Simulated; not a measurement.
# Hg3Si, a composed functional: a self-consistent calculation at fixed positions

Program: an electronic-structure code (development build), plane waves with its own PAW datasets. The cell is a known structure type with other elements put in, at an estimated volume. It was generated, and needn't be a real material.

## Input

Lengths are in Å, energies in eV and positions fractional. Keys for the starting density, mixing and convergence are left out.

```yaml
crystal:
  lattice:
    - [4.445695, 0.0, 0.0]
    - [0.0, 4.445695, 0.0]
    - [0.0, 0.0, 4.445695]
  atoms:
    - { symbol: Hg, position: [0.0, 0.5, 0.5] }
    - { symbol: Hg, position: [0.5, 0.0, 0.5] }
    - { symbol: Hg, position: [0.5, 0.5, 0.0] }
    - { symbol: Si, position: [0.0, 0.0, 0.0] }
kpoints:
  mp_grid: { grid: [4, 4, 4], shift: [0.0, 0.0, 0.0] }
magnetization:
  spin_polarized: false
scf:
  occupations: { method: gaussian, width: 0.1743 }
  lower_state_search: "off"
hamiltonian:
  pseudopotentials: { kind: paw }
  xc: { exchange: { pbe: 0.45, slater: 0.55 }, correlation: pbe }
basis:
  ecutwfc: 420
```

## Result

- Free energy: -41416.2420 eV per cell, -10354.0605 eV per atom (its zero depends on the PAW datasets)
- Energy extrapolated to zero smearing: -41416.2365 eV per cell
- Valence electrons: 64
- k-points at the start of the run: 10
- Spin: not polarised

Electrons near each atom are the smooth valence density's integral over a sphere (radii in Å: Hg 1.40, Si 1.40). The spheres may overlap, only waves up to 11 Å⁻¹ are summed, and the values aren't ionic charges.

| Atom | Electrons |
|---|---|
| Hg 1 | 18.53 |
| Hg 2 | 18.53 |
| Hg 3 | 18.53 |
| Si 4 | 2.75 |

Long-wave Fourier components of the smooth valence density, as its integral over the cell times exp(-iG·r), in electrons:

| h k l | d, Å | Re | Im |
|---|---|---|---|
| 0 0 1 | 4.446 | -13.7 | 0.00 |
| 0 1 0 | 4.446 | -13.7 | 0.00 |
| 1 0 0 | 4.446 | -13.7 | 0.00 |
| 0 1 1 | 3.144 | -11.9 | 0.00 |
| 0 1 -1 | 3.144 | -11.9 | 0.00 |
| 1 0 1 | 3.144 | -11.9 | 0.00 |
| 1 0 -1 | 3.144 | -11.9 | 0.00 |
| 1 1 0 | 3.144 | -11.9 | 0.00 |
| 1 -1 0 | 3.144 | -11.9 | 0.00 |
| 1 1 1 | 2.567 | 32.7 | 0.00 |
| 1 1 -1 | 2.567 | 32.7 | 0.00 |
| 1 -1 1 | 2.567 | 32.7 | 0.00 |
| 1 -1 -1 | 2.567 | 32.7 | 0.00 |
| 0 0 2 | 2.223 | 27.3 | 0.00 |

This state isn't known to be the ground state.
